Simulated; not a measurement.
# SrGe2Cd2, BLYP: a self-consistent calculation at fixed positions

Program: an electronic-structure code (development build), plane waves with its own PAW datasets. The cell is strained, with displaced atoms. It was generated, and needn't be a real material.

## Input

Lengths are in Å, energies in eV and positions fractional. Keys for the starting density, mixing and convergence are left out.

```yaml
crystal:
  lattice:
    - [-0.001821, 4.680408, -0.032146]
    - [4.600925, -0.001821, -0.019917]
    - [2.324951, 2.380287, -5.95459]
  atoms:
    - { symbol: Sr, position: [0.042689, 0.994516, 0.977241] }
    - { symbol: Ge, position: [0.419189, 0.406974, 0.21421] }
    - { symbol: Ge, position: [0.573132, 0.564932, 0.801942] }
    - { symbol: Cd, position: [0.77491, 0.263963, 0.530794] }
    - { symbol: Cd, position: [0.361457, 0.73214, 0.487164] }
kpoints:
  mp_grid: { grid: [4, 4, 3], shift: [0.5, 0.0, 0.5] }
magnetization:
  spin_polarized: false
scf:
  occupations: { method: fermi_dirac }
  lower_state_search: "off"
hamiltonian:
  pseudopotentials: { kind: paw }
  xc: blyp
basis:
  ecutwfc: 420
```

## Result

- Free energy: -28708.0040 eV per cell, -5741.6008 eV per atom (its zero depends on the PAW datasets)
- Energy extrapolated to zero smearing: -28707.9725 eV per cell
- Valence electrons: 78
- k-points at the start of the run: 24
- Spin: not polarised

Electrons near each atom are the smooth valence density's integral over a sphere (radii in Å: Sr 1.40, Ge 1.40, Cd 1.40). The spheres may overlap, only waves up to 11 Å⁻¹ are summed, and the values aren't ionic charges.

| Atom | Electrons |
|---|---|
| Sr 1 | 8.01 |
| Ge 2 | 12.92 |
| Ge 3 | 13.05 |
| Cd 4 | 18.81 |
| Cd 5 | 18.81 |

Long-wave Fourier components of the smooth valence density, as its integral over the cell times exp(-iG·r), in electrons:

| h k l | d, Å | Re | Im |
|---|---|---|---|
| 0 0 1 | 5.928 | -20.7 | 2.76 |
| 1 0 1 | 4.374 | -5.59 | -2.44 |
| 1 0 0 | 4.333 | -22.1 | 1.43 |
| 0 1 1 | 4.302 | -2.10 | 0.20 |
| 0 1 0 | 4.277 | -17.0 | -1.60 |
| 1 -1 0 | 3.282 | 1.09 | 8.53 |
| 1 1 1 | 3.280 | -1.06 | 13.7 |
| 1 0 2 | 3.040 | 14.8 | -0.75 |
| 0 1 2 | 3.011 | 4.37 | 2.32 |
| 1 0 -1 | 2.999 | 18.2 | -5.45 |
| 0 1 -1 | 2.985 | 7.76 | 0.03 |
| 0 0 2 | 2.964 | 13.4 | 0.09 |
| 1 1 2 | 2.889 | 26.2 | -12.9 |
| 1 -1 1 | 2.876 | 31.5 | -13.4 |

This state isn't known to be the ground state.
